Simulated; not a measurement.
# SmSn, r2SCAN: a self-consistent calculation at fixed positions

Program: an electronic-structure code (development build), plane waves with its own PAW datasets. The cell is a known structure type with other elements put in, then strained and with its atoms displaced. It was generated, and needn't be a real material.

## Input

Lengths are in Å, energies in eV and positions fractional. Keys for the starting density, mixing and convergence are left out.

```yaml
crystal:
  lattice:
    - [-0.002129, 3.115382, 3.025022]
    - [3.096204, -0.078362, 3.101256]
    - [2.906668, 3.00208, 0.111173]
  atoms:
    - { symbol: Sm, position: [0.964191, 0.972193, 0.058625] }
    - { symbol: Sn, position: [0.47101, 0.47149, 0.506645] }
kpoints:
  mp_grid: { grid: [5, 5, 5], shift: [0.5, 0.5, 0.0] }
magnetization:
  spin_polarized: false
scf:
  occupations: { method: fermi_dirac }
hamiltonian:
  pseudopotentials: { kind: paw }
  xc: r2scan
basis:
  ecutwfc: 500
```

## Result

- Free energy: -14292.4096 eV per cell, -7146.2048 eV per atom (its zero depends on the PAW datasets)
- Energy extrapolated to zero smearing: -14292.3106 eV per cell
- Valence electrons: 30
- k-points at the start of the run: 63
- Spin: not polarised

Electrons near each atom are the smooth valence density's integral over a sphere (radii in Å: Sm 1.40, Sn 1.40). The spheres may overlap, only waves up to 11 Å⁻¹ are summed, and the values aren't ionic charges.

| Atom | Electrons |
|---|---|
| Sm 1 | 13.76 |
| Sn 2 | 12.49 |

Long-wave Fourier components of the smooth valence density, as its integral over the cell times exp(-iG·r), in electrons:

| h k l | d, Å | Re | Im |
|---|---|---|---|
| 0 1 0 | 3.637 | 0.68 | 0.07 |
| 1 1 1 | 3.516 | 1.09 | -2.63 |
| 1 0 0 | 3.513 | 0.51 | 0.53 |
| 0 0 1 | 3.344 | -0.08 | -3.07 |
| 1 0 1 | 3.093 | 17.1 | -0.08 |
| 1 1 0 | 3.003 | 15.6 | 6.23 |
| 0 1 1 | 2.994 | 16.5 | -0.51 |
| 1 -1 0 | 2.223 | 12.0 | 0.32 |
| 1 2 1 | 2.190 | 10.9 | 3.97 |
| 2 1 1 | 2.170 | 10.7 | 4.24 |
| 0 1 -1 | 2.139 | 10.4 | 4.20 |
| 1 1 2 | 2.086 | 10.5 | -0.32 |
| 1 0 -1 | 2.057 | 9.70 | 4.21 |
| 1 -1 1 | 1.892 | -0.37 | -1.25 |

This state isn't known to be the ground state.
